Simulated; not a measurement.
# Ba4Si2Ga2N2, r2SCAN: a self-consistent calculation at fixed positions

Program: an electronic-structure code (development build), plane waves with its own PAW datasets. The cell is a known structure type with other elements put in, at an estimated volume, with no exact symmetry. It was generated, and needn't be a real material.

## Input

Lengths are in Å, energies in eV and positions fractional. Keys for the starting density, mixing and convergence are left out.

```yaml
crystal:
  lattice:
    - [7.04183873, 0.0649071, 0.02628641]
    - [0.03769565, 4.15323486, 0.02362243]
    - [-2.89430402, 0.02248002, 8.77626137]
  atoms:
    - { symbol: Ba, position: [0.798646, 0.259344, 0.033723] }
    - { symbol: Ba, position: [0.199621, 0.743415, 0.971982] }
    - { symbol: Ba, position: [0.822019, 0.253237, 0.611117] }
    - { symbol: Ba, position: [0.185737, 0.742941, 0.384618] }
    - { symbol: Si, position: [0.325903, 0.251542, 0.692546] }
    - { symbol: Si, position: [0.663706, 0.758333, 0.293106] }
    - { symbol: Ga, position: [0.457519, 0.236349, 0.246377] }
    - { symbol: Ga, position: [0.536907, 0.745031, 0.748994] }
    - { symbol: "N", position: [0.185713, 0.256561, 0.176123] }
    - { symbol: "N", position: [0.812274, 0.76132, 0.821936] }
kpoints:
  mp_grid: { grid: [3, 4, 2], shift: [0.0, 0.0, 0.0] }
magnetization:
  spin_polarized: false
scf:
  occupations: { method: fermi_dirac }
  lower_state_search: "off"
hamiltonian:
  pseudopotentials: { kind: paw }
  xc: r2scan
basis:
  ecutwfc: 500
```

## Result

- Free energy: -33492.4134 eV per cell, -3349.2413 eV per atom (its zero depends on the PAW datasets)
- Energy extrapolated to zero smearing: -33492.3918 eV per cell
- Valence electrons: 84
- k-points at the start of the run: 14
- Spin: not polarised

Electrons near each atom are the smooth valence density's integral over a sphere (radii in Å: Ba 1.40, Si 1.40, Ga 1.40, N 1.02). The spheres may overlap, only waves up to 11 Å⁻¹ are summed, and the values aren't ionic charges.

| Atom | Electrons |
|---|---|
| Ba 1 | 7.41 |
| Ba 2 | 7.42 |
| Ba 3 | 7.37 |
| Ba 4 | 7.39 |
| Si 5 | 3.22 |
| Si 6 | 3.24 |
| Ga 7 | 12.56 |
| Ga 8 | 12.46 |
| N 9 | 4.85 |
| N 10 | 4.81 |

Long-wave Fourier components of the smooth valence density, as its integral over the cell times exp(-iG·r), in electrons:

| h k l | d, Å | Re | Im |
|---|---|---|---|
| 0 0 1 | 8.787 | 6.18 | -0.55 |
| 1 0 0 | 6.695 | -11.4 | -0.62 |
| 1 0 -1 | 6.359 | 16.9 | -0.04 |
| 1 0 1 | 4.673 | -11.6 | 0.20 |
| 0 0 2 | 4.393 | -18.3 | -1.37 |
| 1 0 -2 | 4.341 | 19.0 | -0.07 |
| 0 1 0 | 4.152 | -0.10 | 0.02 |
| 0 1 1 | 3.771 | -19.6 | -0.84 |
| 0 1 -1 | 3.738 | 19.3 | 0.74 |
| 1 1 0 | 3.562 | 0.75 | -0.16 |
| 2 0 -1 | 3.511 | -2.52 | -0.87 |
| 1 -1 0 | 3.496 | -2.14 | 0.66 |
| 1 1 -1 | 3.496 | -16.6 | -0.91 |
| 1 -1 -1 | 3.458 | 16.7 | -1.75 |

This state isn't known to be the ground state.
